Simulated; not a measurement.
# Na2Sn4As4, r2SCAN: a self-consistent calculation at fixed positions

Program: an electronic-structure code (development build), plane waves with its own PAW datasets. The cell is strained, with displaced atoms. It was generated, and needn't be a real material.

## Input

Lengths are in Å, energies in eV and positions fractional. Keys for the starting density, mixing and convergence are left out.

```yaml
crystal:
  lattice:
    - [6.101926, 3.518994, 0.098084]
    - [-2.051258, 3.548929, -0.080484]
    - [-1.837713, 1.092981, 9.225666]
  atoms:
    - { symbol: Na, position: [0.991483, 0.000251, 0.006936] }
    - { symbol: Na, position: [0.492247, 0.495815, 0.996652] }
    - { symbol: Sn, position: [0.104952, 0.656246, 0.641649] }
    - { symbol: Sn, position: [0.606702, 0.165093, 0.640541] }
    - { symbol: Sn, position: [0.389694, 0.807839, 0.378259] }
    - { symbol: Sn, position: [0.890906, 0.322968, 0.371739] }
    - { symbol: As, position: [0.2111, 0.389941, 0.222824] }
    - { symbol: As, position: [0.696838, 0.904736, 0.215814] }
    - { symbol: As, position: [0.312489, 0.099476, 0.774944] }
    - { symbol: As, position: [0.807369, 0.607915, 0.795891] }
kpoints:
  mp_grid: { grid: [3, 5, 2], shift: [0.0, 0.0, 0.5] }
magnetization:
  spin_polarized: false
scf:
  occupations: { method: cold, width: 0.2226 }
  lower_state_search: "off"
hamiltonian:
  pseudopotentials: { kind: paw }
  xc: r2scan
basis:
  ecutwfc: 500
```

## Result

- Free energy: -46592.8308 eV per cell, -4659.2831 eV per atom (its zero depends on the PAW datasets)
- Energy extrapolated to zero smearing: -46592.8307 eV per cell
- Valence electrons: 134
- k-points at the start of the run: 15
- Spin: not polarised

Electrons near each atom are the smooth valence density's integral over a sphere (radii in Å: Na 1.40, Sn 1.40, As 1.40). The spheres may overlap, only waves up to 11 Å⁻¹ are summed, and the values aren't ionic charges.

| Atom | Electrons |
|---|---|
| Na 1 | 8.22 |
| Na 2 | 8.23 |
| Sn 3 | 12.17 |
| Sn 4 | 12.19 |
| Sn 5 | 12.15 |
| Sn 6 | 12.11 |
| As 7 | 14.03 |
| As 8 | 14.01 |
| As 9 | 14.13 |
| As 10 | 14.04 |

Long-wave Fourier components of the smooth valence density, as the integral over the cell of the density times exp(-iG·r), in electrons:

| h k l | d, Å | Re | Im |
|---|---|---|---|
| 0 0 1 | 9.274 | -6.02 | 1.32 |
| 1 0 0 | 7.011 | -1.46 | -0.10 |
| 1 0 -1 | 5.877 | 0.46 | 2.48 |
| 1 0 1 | 5.346 | 0.27 | 2.11 |
| 0 0 2 | 4.637 | -34.5 | 1.35 |
| 1 0 -2 | 4.055 | 2.50 | 0.78 |
| 0 1 0 | 4.034 | -0.29 | -0.50 |
| 0 1 1 | 3.967 | -0.81 | 0.60 |
| 1 0 2 | 3.704 | -0.75 | 1.85 |
| 1 1 0 | 3.521 | -16.0 | 3.26 |
| 2 0 0 | 3.505 | -12.9 | 4.75 |
| 1 -1 -1 | 3.492 | -12.4 | 1.57 |
| 0 1 -1 | 3.479 | 1.09 | 0.67 |
| 1 -1 0 | 3.472 | -5.78 | 2.01 |

This state isn't known to be the ground state.
